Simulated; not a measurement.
# Ba2F2Te2Sb2, a composed functional: a self-consistent calculation at fixed positions

Program: an electronic-structure code (development build), plane waves with its own PAW datasets. The cell is a known structure type with other elements put in, at an estimated volume. It was generated, and needn't be a real material.

## Input

Lengths are in Å, energies in eV and positions fractional. Keys for the starting density, mixing and convergence are left out.

```yaml
crystal:
  lattice:
    - [4.727714, 0.0, 0.0]
    - [0.0, 4.727714, 0.0]
    - [0.0, 0.0, 10.416458]
  atoms:
    - { symbol: Ba, position: [0.75, 0.75, 0.35079] }
    - { symbol: Ba, position: [0.25, 0.25, 0.64921] }
    - { symbol: F, position: [0.25, 0.75, 0.5] }
    - { symbol: F, position: [0.75, 0.25, 0.5] }
    - { symbol: Te, position: [0.25, 0.75, 0.0] }
    - { symbol: Te, position: [0.75, 0.25, 0.0] }
    - { symbol: Sb, position: [0.25, 0.25, 0.16604] }
    - { symbol: Sb, position: [0.75, 0.75, 0.83396] }
kpoints:
  mp_grid: { grid: [4, 4, 2], shift: [0.5, 0.5, 0.0] }
magnetization:
  spin_polarized: false
scf:
  occupations: { method: fermi_dirac }
  lower_state_search: "off"
hamiltonian:
  pseudopotentials: { kind: paw }
  xc: { exchange: r2scan, correlation: pbe }
basis:
  ecutwfc: 500
```

## Result

- Free energy: -40538.4194 eV per cell, -5067.3024 eV per atom (its zero depends on the PAW datasets)
- Energy extrapolated to zero smearing: -40538.3058 eV per cell
- Valence electrons: 96
- k-points at the start of the run: 6
- Spin: not polarised

Electrons near each atom are the smooth valence density's integral over a sphere (radii in Å: Ba 1.40, F 0.96, Te 1.40, Sb 1.40). The spheres may overlap, only waves up to 11 Å⁻¹ are summed, and the values aren't ionic charges.

| Atom | Electrons |
|---|---|
| Ba 1 | 7.29 |
| Ba 2 | 7.29 |
| F 3 | 6.72 |
| F 4 | 6.72 |
| Te 5 | 14.12 |
| Te 6 | 14.12 |
| Sb 7 | 13.10 |
| Sb 8 | 13.10 |

Long-wave Fourier components of the smooth valence density, as its integral over the cell times exp(-iG·r), in electrons:

| h k l | d, Å | Re | Im |
|---|---|---|---|
| 0 0 1 | 10.416 | 20.3 | 0.00 |
| 0 0 2 | 5.208 | 23.1 | 0.00 |
| 0 1 1 | 4.305 | -10.6 | 0.00 |
| 0 1 -1 | 4.305 | 10.6 | 0.00 |
| 1 0 1 | 4.305 | -10.6 | 0.00 |
| 1 0 -1 | 4.305 | 10.6 | 0.00 |
| 0 1 2 | 3.501 | -25.6 | 0.00 |
| 0 1 -2 | 3.501 | 25.6 | 0.00 |
| 1 0 2 | 3.501 | -25.6 | 0.00 |
| 1 0 -2 | 3.501 | 25.6 | 0.00 |
| 0 0 3 | 3.472 | -2.70 | 0.00 |
| 1 1 0 | 3.343 | 4.84 | 0.00 |
| 1 -1 0 | 3.343 | -4.84 | 0.00 |
| 1 1 1 | 3.183 | 3.32 | 0.00 |

This state isn't known to be the ground state.
